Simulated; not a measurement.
# Os8, PBE with spin-orbit coupling: a self-consistent calculation at fixed positions

Program: an electronic-structure code (development build), plane waves with its own PAW datasets. The cell is strained, with displaced atoms. It was generated, and needn't be a real material.

## Input

Lengths are in Å, energies in eV and positions fractional. Keys for the starting density, mixing and convergence are left out.

```yaml
crystal:
  lattice:
    - [1.355286, 2.342391, -4.331912]
    - [-2.731792, 4.702716, 0.003117]
    - [1.355984, 2.348477, 4.33547]
  atoms:
    - { symbol: Os, position: [0.031588, 0.171017, 0.266113], spin: 2, spin_axis: [0.26534, 0.4586, -0.84811] }
    - { symbol: Os, position: [0.044298, 0.676061, 0.287567], spin: 2, spin_axis: [0.26534, 0.4586, -0.84811] }
    - { symbol: Os, position: [0.535548, 0.171316, 0.781951], spin: 2, spin_axis: [0.26534, 0.4586, -0.84811] }
    - { symbol: Os, position: [0.544811, 0.686857, 0.794205], spin: 2, spin_axis: [0.26534, 0.4586, -0.84811] }
    - { symbol: Os, position: [0.455558, 0.361842, 0.201618], spin: 2, spin_axis: [0.26534, 0.4586, -0.84811] }
    - { symbol: Os, position: [0.453395, 0.82905, 0.19911], spin: 2, spin_axis: [0.26534, 0.4586, -0.84811] }
    - { symbol: Os, position: [0.968442, 0.346459, 0.705621], spin: 2, spin_axis: [0.26534, 0.4586, -0.84811] }
    - { symbol: Os, position: [0.959532, 0.835945, 0.692476], spin: 2, spin_axis: [0.26534, 0.4586, -0.84811] }
kpoints:
  mp_grid: { grid: [4, 4, 4], shift: [0.0, 0.5, 0.0] }
magnetization:
  noncollinear: true
  spin_orbit: true
scf:
  occupations: { method: fermi_dirac }
hamiltonian:
  pseudopotentials: { kind: paw_fr }
  xc: pbe
basis:
  ecutwfc: 420
```

## Result

The moments were held by a constraint that the input above leaves out: spin_locking {"lock_directions": true}.

- Free energy: -91310.0789 eV per cell, -11413.7599 eV per atom (its zero depends on the PAW datasets)
- Energy extrapolated to zero smearing: -91309.9994 eV per cell
- Valence electrons: 128
- k-points at the start of the run: 64
- Spin: spinor wavefunctions, with every site's spin moment under 0.01 μB

Electrons near each atom are the smooth valence density's integral over a sphere (radii in Å: Os 1.40). The spheres may overlap, only waves up to 11 Å⁻¹ are summed, and the values aren't ionic charges.

| Atom | Electrons |
|---|---|
| Os 1 | 15.22 |
| Os 2 | 15.31 |
| Os 3 | 15.21 |
| Os 4 | 15.30 |
| Os 5 | 15.27 |
| Os 6 | 15.32 |
| Os 7 | 15.24 |
| Os 8 | 15.27 |

Long-wave Fourier components of the smooth valence density, as its integral over the cell times exp(-iG·r), in electrons:

| h k l | d, Å | Re | Im |
|---|---|---|---|
| 0 1 0 | 4.718 | -1.37 | 2.62 |
| 1 0 -1 | 4.334 | -0.89 | 0.04 |
| 0 0 1 | 4.133 | 1.45 | -0.37 |
| 0 1 1 | 4.132 | 0.48 | 0.95 |
| 1 0 0 | 4.131 | 0.42 | -1.04 |
| 1 1 0 | 4.127 | 0.58 | -0.34 |
| 1 -1 -1 | 3.193 | -0.58 | 4.23 |
| 1 1 -1 | 3.191 | 1.17 | 2.39 |
| 1 1 1 | 2.709 | 0.02 | -7.46 |
| 0 1 -1 | 2.597 | -0.68 | -1.74 |
| 1 -1 0 | 2.596 | 0.37 | 1.54 |
| 0 2 1 | 2.595 | -1.24 | -2.25 |
| 1 2 0 | 2.594 | 0.65 | -0.77 |
| 1 -1 -2 | 2.462 | -0.43 | 0.07 |
